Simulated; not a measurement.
# Mg4I8, r2SCAN: a self-consistent calculation at fixed positions

Program: an electronic-structure code (development build), plane waves with its own PAW datasets. The cell is strained, with displaced atoms. It was generated, and needn't be a real material.

## Input

Lengths are in Å, energies in eV and positions fractional. Keys for the starting density, mixing and convergence are left out.

```yaml
crystal:
  lattice:
    - [6.107625, 3.523603, 0.005526]
    - [-4.06869, 7.041905, -0.004673]
    - [0.006495, -0.000707, 6.715507]
  atoms:
    - { symbol: Mg, position: [0.014712, 0.024292, 0.003998] }
    - { symbol: Mg, position: [0.012626, 0.542443, 0.031451] }
    - { symbol: Mg, position: [0.484584, 0.261738, 0.017187] }
    - { symbol: Mg, position: [0.502617, 0.751277, 0.005719] }
    - { symbol: I, position: [0.18236, 0.219095, 0.746939] }
    - { symbol: I, position: [0.218165, 0.782932, 0.748066] }
    - { symbol: I, position: [0.675204, 0.004853, 0.750932] }
    - { symbol: I, position: [0.664073, 0.509485, 0.786235] }
    - { symbol: I, position: [0.369437, 0.479638, 0.208676] }
    - { symbol: I, position: [0.306449, 0.031714, 0.244776] }
    - { symbol: I, position: [0.873653, 0.253782, 0.263525] }
    - { symbol: I, position: [0.853145, 0.728082, 0.230313] }
kpoints:
  mp_grid: { grid: [3, 3, 3], shift: [0.5, 0.5, 0.0] }
magnetization:
  spin_polarized: false
scf:
  occupations: { method: gaussian, width: 0.0169 }
  lower_state_search: "off"
hamiltonian:
  pseudopotentials: { kind: paw }
  xc: r2scan
basis:
  ecutwfc: 500
```

## Result

- Free energy: -67940.9091 eV per cell, -5661.7424 eV per atom (its zero depends on the PAW datasets)
- Energy extrapolated to zero smearing: -67940.9091 eV per cell
- Valence electrons: 176
- k-points at the start of the run: 14
- Spin: not polarised

Electrons near each atom are the smooth valence density's integral over a sphere (radii in Å: Mg 1.40, I 1.40). The spheres may overlap, only waves up to 11 Å⁻¹ are summed, and the values aren't ionic charges.

| Atom | Electrons |
|---|---|
| Mg 1 | 9.00 |
| Mg 2 | 9.07 |
| Mg 3 | 9.16 |
| Mg 4 | 8.94 |
| I 5 | 15.22 |
| I 6 | 15.20 |
| I 7 | 15.15 |
| I 8 | 15.21 |
| I 9 | 15.32 |
| I 10 | 15.24 |
| I 11 | 15.18 |
| I 12 | 15.29 |

Long-wave Fourier components of the smooth valence density, as its integral over the cell times exp(-iG·r), in electrons:

| h k l | d, Å | Re | Im |
|---|---|---|---|
| 0 1 0 | 8.133 | 3.20 | -3.86 |
| 1 0 0 | 7.051 | -1.23 | -6.85 |
| 0 0 1 | 6.715 | 43.6 | -2.79 |
| 1 -1 0 | 5.329 | 12.0 | -7.87 |
| 1 1 0 | 5.326 | 1.32 | -11.1 |
| 0 1 -1 | 5.181 | -1.35 | -5.79 |
| 0 1 1 | 5.175 | -11.9 | 12.9 |
| 1 0 1 | 4.867 | -4.17 | -10.8 |
| 1 0 -1 | 4.859 | -4.36 | 7.91 |
| 1 -1 1 | 4.178 | 2.94 | -7.69 |
| 1 1 1 | 4.174 | 5.18 | 7.75 |
| 1 1 -1 | 4.172 | -3.30 | -3.59 |
| 1 -1 -1 | 4.171 | 12.3 | 0.96 |
| 0 2 0 | 4.066 | -0.41 | -11.7 |

This state isn't known to be the ground state.
